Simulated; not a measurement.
# Rb2Ga6Ge, r2SCAN: a self-consistent calculation at fixed positions

Program: an electronic-structure code (development build), plane waves with its own PAW datasets. The cell is a known structure type with other elements put in, then strained and with its atoms displaced. It was generated, and needn't be a real material.

## Input

Lengths are in Å, energies in eV and positions fractional. Keys for the starting density, mixing and convergence are left out.

```yaml
crystal:
  lattice:
    - [6.461691, -0.003152, -0.01979]
    - [-3.233575, 5.616869, 0.023938]
    - [-0.016288, 0.013346, 5.311551]
  atoms:
    - { symbol: Rb, position: [0.330116, 0.661458, 0.697532] }
    - { symbol: Rb, position: [0.665659, 0.334846, 0.304052] }
    - { symbol: Ga, position: [0.150374, 0.865198, 0.219045] }
    - { symbol: Ga, position: [0.141978, 0.289967, 0.210074] }
    - { symbol: Ga, position: [0.708489, 0.857358, 0.220347] }
    - { symbol: Ga, position: [0.859601, 0.147727, 0.774089] }
    - { symbol: Ga, position: [0.285301, 0.148646, 0.785964] }
    - { symbol: Ga, position: [0.859636, 0.71415, 0.781799] }
    - { symbol: Ge, position: [0.001566, 0.997595, 0.004897] }
kpoints:
  mp_grid: { grid: [3, 3, 4], shift: [0.0, 0.5, 0.0] }
magnetization:
  spin_polarized: false
scf:
  occupations: { method: fermi_dirac }
  lower_state_search: "off"
hamiltonian:
  pseudopotentials: { kind: paw }
  xc: r2scan
basis:
  ecutwfc: 500
```

## Result

- Free energy: -33587.0224 eV per cell, -3731.8914 eV per atom (its zero depends on the PAW datasets)
- Energy extrapolated to zero smearing: -33586.9684 eV per cell
- Valence electrons: 110
- k-points at the start of the run: 19
- Spin: not polarised

Electrons near each atom are the smooth valence density's integral over a sphere (radii in Å: Rb 1.40, Ga 1.40, Ge 1.40). The spheres may overlap, only waves up to 11 Å⁻¹ are summed, and the values aren't ionic charges.

| Atom | Electrons |
|---|---|
| Rb 1 | 7.60 |
| Rb 2 | 7.60 |
| Ga 3 | 12.54 |
| Ga 4 | 12.47 |
| Ga 5 | 12.38 |
| Ga 6 | 12.37 |
| Ga 7 | 12.50 |
| Ga 8 | 12.43 |
| Ge 9 | 15.81 |

Long-wave Fourier components of the smooth valence density, as its integral over the cell times exp(-iG·r), in electrons:

| h k l | d, Å | Re | Im |
|---|---|---|---|
| 0 1 0 | 5.615 | 28.2 | -0.69 |
| 1 -1 0 | 5.603 | 28.5 | 0.29 |
| 1 0 0 | 5.598 | 28.5 | -0.84 |
| 0 0 1 | 5.311 | 21.3 | -0.23 |
| 1 -1 -1 | 3.870 | 14.3 | -0.63 |
| 0 1 1 | 3.868 | 20.0 | -1.54 |
| 1 0 -1 | 3.859 | 20.0 | -2.22 |
| 0 1 -1 | 3.849 | 13.1 | 0.79 |
| 1 0 1 | 3.848 | 13.6 | -0.50 |
| 1 -1 1 | 3.840 | 20.4 | -0.25 |
| 1 -2 0 | 3.240 | 3.85 | -0.62 |
| 1 1 0 | 3.238 | 3.79 | -0.79 |
| 2 -1 0 | 3.231 | 3.83 | -0.78 |
| 0 2 0 | 2.808 | -17.8 | 1.08 |

This state isn't known to be the ground state.
